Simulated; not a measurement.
# Pr2F2O2, r2SCAN: a self-consistent calculation at fixed positions

Program: an electronic-structure code (development build), plane waves with its own PAW datasets. The cell is a known structure type with other elements put in, at an estimated volume. It was generated, and needn't be a real material.

## Input

Lengths are in Å, energies in eV and positions fractional. Keys for the starting density, mixing and convergence are left out.

```yaml
crystal:
  lattice:
    - [3.87566495, 0.0, 0.0]
    - [-1.93783198, 3.35642544, 0.0]
    - [-1.93783198, 1.11880815, 6.42712147]
  atoms:
    - { symbol: Pr, position: [0.2412, 0.7588, 0.7236] }
    - { symbol: Pr, position: [0.7588, 0.2412, 0.2764] }
    - { symbol: F, position: [0.372, 0.628, 0.116] }
    - { symbol: F, position: [0.628, 0.372, 0.884] }
    - { symbol: O, position: [0.117, 0.883, 0.351] }
    - { symbol: O, position: [0.883, 0.117, 0.649] }
kpoints:
  mp_grid: { grid: [5, 5, 3], shift: [0.0, 0.0, 0.0] }
magnetization:
  spin_polarized: true
scf:
  occupations: { method: fermi_dirac, width: 0.034 }
hamiltonian:
  pseudopotentials: { kind: paw }
  xc: r2scan
basis:
  ecutwfc: 500
```

## Result

- Free energy: -16667.2848 eV per cell, -2777.8808 eV per atom (its zero depends on the PAW datasets)
- Energy extrapolated to zero smearing: -16667.2848 eV per cell
- Valence electrons: 52
- k-points at the start of the run: 38 (the crystal's symmetry wasn't imposed)
- Spin: collinear
- Total spin moment of the cell: about 4.0 μB

Electrons near each atom are the smooth valence density's integral over a sphere (radii in Å: Pr 1.40, F 0.96, O 0.95). The spheres may overlap, only waves up to 11 Å⁻¹ are summed, and the values aren't ionic charges. The spin moments are the program's own, from other spheres that don't overlap.

| Atom | Electrons | Spin moment, μB |
|---|---|---|
| Pr 1 | 10.53 | 1.88 |
| Pr 2 | 10.53 | 1.88 |
| F 3 | 6.78 | 0.00 |
| F 4 | 6.78 | 0.00 |
| O 5 | 5.79 | -0.03 |
| O 6 | 5.79 | -0.03 |

Long-wave Fourier components of the smooth valence density, as its integral over the cell times exp(-iG·r), in electrons:

| h k l | d, Å | Re | Im |
|---|---|---|---|
| 0 0 1 | 6.427 | -0.30 | 0.00 |
| 0 1 0 | 3.307 | -0.05 | -0.01 |
| 1 0 0 | 3.307 | -0.05 | -0.01 |
| 1 -1 -1 | 3.307 | -0.05 | 0.00 |
| 0 0 2 | 3.214 | -13.3 | 0.00 |
| 0 1 1 | 3.170 | -11.6 | 0.00 |
| 1 0 -1 | 3.170 | -11.6 | 0.00 |
| 1 -1 0 | 3.170 | -11.6 | 0.00 |
| 0 1 -1 | 2.755 | -9.29 | 0.00 |
| 1 0 1 | 2.755 | -9.29 | 0.00 |
| 1 -1 -2 | 2.755 | -9.33 | 0.00 |
| 0 1 2 | 2.532 | 1.80 | -0.01 |
| 1 0 -2 | 2.532 | 1.80 | -0.01 |
| 1 -1 1 | 2.532 | 1.80 | 0.00 |

This state isn't known to be the ground state. An open f shell has many self-consistent states, and a run often ends in a higher one.
